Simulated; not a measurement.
# Cu4Si2Mg2S8, PBE: a self-consistent calculation at fixed positions

Program: an electronic-structure code (development build), plane waves with its own PAW datasets. The cell matches entry 1562593 of the Crystallography Open Database, at 1.029 times its volume per atom.

## Input

Lengths are in Å, energies in eV and positions fractional. Keys for the starting density, mixing and convergence are left out.

```yaml
crystal:
  lattice:
    - [7.6351, 0.0, 0.0]
    - [0.0, 6.50947, 0.0]
    - [0.0, 0.0, 6.237906]
  atoms:
    - { symbol: Cu, position: [0.25258, 0.17753, 0.4935] }
    - { symbol: Cu, position: [0.24742, 0.82247, 0.9935] }
    - { symbol: Cu, position: [0.74742, 0.17753, 0.4935] }
    - { symbol: Cu, position: [0.75258, 0.82247, 0.9935] }
    - { symbol: Si, position: [0.0, 0.3227, 0.0001] }
    - { symbol: Si, position: [0.5, 0.6773, 0.5001] }
    - { symbol: Mg, position: [0.0, 0.6544, 0.5008] }
    - { symbol: Mg, position: [0.5, 0.3456, 0.0008] }
    - { symbol: S, position: [0.2286, 0.1643, 0.121] }
    - { symbol: S, position: [0.2714, 0.8357, 0.621] }
    - { symbol: S, position: [0.7714, 0.1643, 0.121] }
    - { symbol: S, position: [0.7286, 0.8357, 0.621] }
    - { symbol: S, position: [0.0, 0.3083, 0.6574] }
    - { symbol: S, position: [0.5, 0.6917, 0.1574] }
    - { symbol: S, position: [0.0, 0.6368, 0.1078] }
    - { symbol: S, position: [0.5, 0.3632, 0.6078] }
kpoints:
  mp_grid: { grid: [3, 3, 3], shift: [0.5, 0.5, 0.5] }
magnetization:
  spin_polarized: false
scf:
  occupations: { method: fermi_dirac }
  lower_state_search: "off"
hamiltonian:
  pseudopotentials: { kind: paw }
  xc: pbe
basis:
  ecutwfc: 420
```

## Result

- Free energy: -38847.7977 eV per cell, -2427.9874 eV per atom (its zero depends on the PAW datasets)
- Energy extrapolated to zero smearing: -38847.7976 eV per cell
- Valence electrons: 152
- k-points at the start of the run: 8
- Spin: not polarised

Electrons near each atom are the smooth valence density's integral over a sphere (radii in Å: Cu 1.40, Si 1.40, Mg 1.40, S 1.32). The spheres may overlap, only waves up to 11 Å⁻¹ are summed, and the values aren't ionic charges.

| Atom | Electrons |
|---|---|
| Cu 1 | 18.63 |
| Cu 2 | 18.63 |
| Cu 3 | 18.63 |
| Cu 4 | 18.63 |
| Si 5 | 4.00 |
| Si 6 | 4.00 |
| Mg 7 | 9.05 |
| Mg 8 | 9.05 |
| S 9 | 5.50 |
| S 10 | 5.50 |
| S 11 | 5.50 |
| S 12 | 5.50 |
| S 13 | 5.54 |
| S 14 | 5.54 |
| S 15 | 5.53 |
| S 16 | 5.53 |

Long-wave Fourier components of the smooth valence density, as its integral over the cell times exp(-iG·r), in electrons:

| h k l | d, Å | Re | Im |
|---|---|---|---|
| 0 1 0 | 6.510 | 18.7 | 0.00 |
| 1 1 0 | 4.954 | 0.00 | 6.95 |
| 1 -1 0 | 4.954 | 0.00 | -6.95 |
| 1 0 1 | 4.831 | -7.24 | 0.34 |
| 1 0 -1 | 4.831 | -7.24 | -0.34 |
| 0 1 1 | 4.504 | -1.87 | 41.4 |
| 0 1 -1 | 4.504 | 1.87 | 41.4 |
| 1 1 1 | 3.879 | 6.21 | 0.04 |
| 1 1 -1 | 3.879 | 6.21 | -0.04 |
| 1 -1 1 | 3.879 | 6.21 | 0.04 |
| 1 -1 -1 | 3.879 | 6.21 | -0.04 |
| 2 0 0 | 3.818 | -44.6 | 0.00 |
| 2 1 0 | 3.293 | -48.3 | 0.00 |
| 2 -1 0 | 3.293 | -48.3 | 0.00 |

This state isn't known to be the ground state.
